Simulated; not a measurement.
# Y2V2O8, a composed functional: a self-consistent calculation at fixed positions

Program: an electronic-structure code (development build), plane waves with its own PAW datasets. The cell matches entry 9009764 of the Crystallography Open Database, at 0.996 times its volume per atom.

## Input

Lengths are in Å, energies in eV and positions fractional. Keys for the starting density, mixing and convergence are left out.

```yaml
crystal:
  lattice:
    - [-3.554223, 3.554223, 3.140297]
    - [3.554223, -3.554223, 3.140297]
    - [3.554223, 3.554223, -3.140297]
  atoms:
    - { symbol: "Y", position: [0.875, 0.125, 0.75] }
    - { symbol: "Y", position: [0.125, 0.875, 0.25] }
    - { symbol: V, position: [0.625, 0.375, 0.25] }
    - { symbol: V, position: [0.375, 0.625, 0.75] }
    - { symbol: O, position: [0.635, 0.2008, 0.4342] }
    - { symbol: O, position: [0.2008, 0.2666, 0.5658] }
    - { symbol: O, position: [0.2666, 0.2008, 0.0658] }
    - { symbol: O, position: [0.2008, 0.635, 0.9342] }
    - { symbol: O, position: [0.365, 0.7992, 0.5658] }
    - { symbol: O, position: [0.7992, 0.365, 0.0658] }
    - { symbol: O, position: [0.7334, 0.7992, 0.9342] }
    - { symbol: O, position: [0.7992, 0.7334, 0.4342] }
kpoints:
  mp_grid: { grid: [4, 4, 4], shift: [0.5, 0.5, 0.5] }
magnetization:
  spin_polarized: false
scf:
  occupations: { method: fermi_dirac }
  lower_state_search: "off"
hamiltonian:
  pseudopotentials: { kind: paw }
  xc: { exchange: { rpw86: 0.31, slater: 0.69 }, correlation: vwn5 }
basis:
  ecutwfc: 420
```

## Result

- Free energy: -17913.0845 eV per cell, -1492.7570 eV per atom (its zero depends on the PAW datasets)
- Energy extrapolated to zero smearing: -17913.0845 eV per cell
- Valence electrons: 96
- k-points at the start of the run: 11
- Spin: not polarised

Electrons near each atom are the smooth valence density's integral over a sphere (radii in Å: Y 1.40, V 1.40, O 0.95). The spheres may overlap, only waves up to 11 Å⁻¹ are summed, and the values aren't ionic charges.

| Atom | Electrons |
|---|---|
| Y 1 | 8.92 |
| Y 2 | 8.92 |
| V 3 | 14.92 |
| V 4 | 14.92 |
| O 5 | 5.74 |
| O 6 | 5.74 |
| O 7 | 5.74 |
| O 8 | 5.74 |
| O 9 | 5.74 |
| O 10 | 5.74 |
| O 11 | 5.74 |
| O 12 | 5.74 |

Long-wave Fourier components of the smooth valence density, as its integral over the cell times exp(-iG·r), in electrons:

| h k l | d, Å | Re | Im |
|---|---|---|---|
| 0 1 0 | 4.707 | -5.54 | 0.00 |
| 0 1 -1 | 4.707 | 5.54 | 0.00 |
| 1 0 0 | 4.707 | -5.54 | 0.00 |
| 1 0 -1 | 4.707 | -5.54 | 0.00 |
| 1 -1 1 | 3.554 | -36.8 | 0.00 |
| 1 -1 -1 | 3.554 | 36.8 | 0.00 |
| 1 0 -2 | 2.836 | 14.3 | 0.00 |
| 1 -2 0 | 2.836 | 14.3 | 0.00 |
| 1 -2 1 | 2.836 | 14.3 | 0.00 |
| 2 -1 0 | 2.836 | 14.3 | 0.00 |
| 2 -1 -1 | 2.836 | -14.3 | 0.00 |
| 0 1 1 | 2.836 | -14.3 | 0.00 |
| 0 1 -2 | 2.836 | 14.3 | 0.00 |
| 1 0 1 | 2.836 | 14.3 | 0.00 |

This state isn't known to be the ground state.
